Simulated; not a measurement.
# Rh4Ni2, a composed functional: a self-consistent calculation at fixed positions

Program: an electronic-structure code (development build), plane waves with its own PAW datasets. The cell is a known structure type with other elements put in, at an estimated volume. It was generated, and needn't be a real material.

## Input

Lengths are in Å, energies in eV and positions fractional. Keys for the starting density, mixing and convergence are left out.

```yaml
crystal:
  lattice:
    - [0.0, 3.300238, 3.300238]
    - [3.300238, 0.0, 3.300238]
    - [3.300238, 3.300238, 0.0]
  atoms:
    - { symbol: Rh, position: [0.625, 0.625, 0.625] }
    - { symbol: Rh, position: [0.125, 0.625, 0.625] }
    - { symbol: Rh, position: [0.625, 0.625, 0.125] }
    - { symbol: Rh, position: [0.625, 0.125, 0.625] }
    - { symbol: Ni, position: [0.0, 0.0, 0.0] }
    - { symbol: Ni, position: [0.25, 0.25, 0.25] }
kpoints:
  mp_grid: { grid: [3, 3, 3], shift: [0, 0, 0] }
magnetization:
  spin_polarized: false
scf:
  occupations: { method: fermi_dirac, width: 0.1419 }
hamiltonian:
  pseudopotentials: { kind: paw }
  xc:
    exchange: pbe
    correlation: pbe
    exx: { coeff: 0.361, omega: 0.134 }
basis:
  ecutwfc: 420
```

## Result

The hybrid ran on the mesh above. Its free energy and density were then corrected to a 5×5×5 mesh, by adding the change that a PBE run showed between the two meshes.

- Free energy: -37289.3833 eV per cell, -6214.8972 eV per atom (its zero depends on the PAW datasets)
- Valence electrons: 104
- k-points at the start of the run: 4
- Spin: not polarised

Electrons near each atom are the smooth valence density's integral over a sphere (radii in Å: Rh 1.40, Ni 1.38). The spheres may overlap, only waves up to 11 Å⁻¹ are summed, and the values aren't ionic charges.

| Atom | Electrons |
|---|---|
| Rh 1 | 17.27 |
| Rh 2 | 17.27 |
| Rh 3 | 17.27 |
| Rh 4 | 17.27 |
| Ni 5 | 17.67 |
| Ni 6 | 17.67 |

Long-wave Fourier components of the smooth valence density, as its integral over the cell times exp(-iG·r), in electrons:

| h k l | d, Å | Re | Im |
|---|---|---|---|
| 0 0 1 | 3.811 | -2.75 | 2.75 |
| 0 1 0 | 3.811 | -2.75 | 2.75 |
| 1 0 0 | 3.811 | -2.75 | 2.75 |
| 1 1 1 | 3.811 | -2.75 | -2.75 |
| 0 1 -1 | 2.334 | 23.6 | 0.00 |
| 1 0 -1 | 2.334 | 23.6 | 0.00 |
| 1 1 2 | 2.334 | 23.6 | 0.00 |
| 1 2 1 | 2.334 | 23.6 | 0.00 |
| 1 -1 0 | 2.334 | 23.6 | 0.00 |
| 2 1 1 | 2.334 | 23.6 | 0.00 |
| 0 1 2 | 1.990 | 19.9 | 19.9 |
| 0 2 1 | 1.990 | 19.9 | 19.9 |
| 1 0 2 | 1.990 | 19.9 | 19.9 |
| 1 2 2 | 1.990 | 19.9 | -19.9 |

This state isn't known to be the ground state.
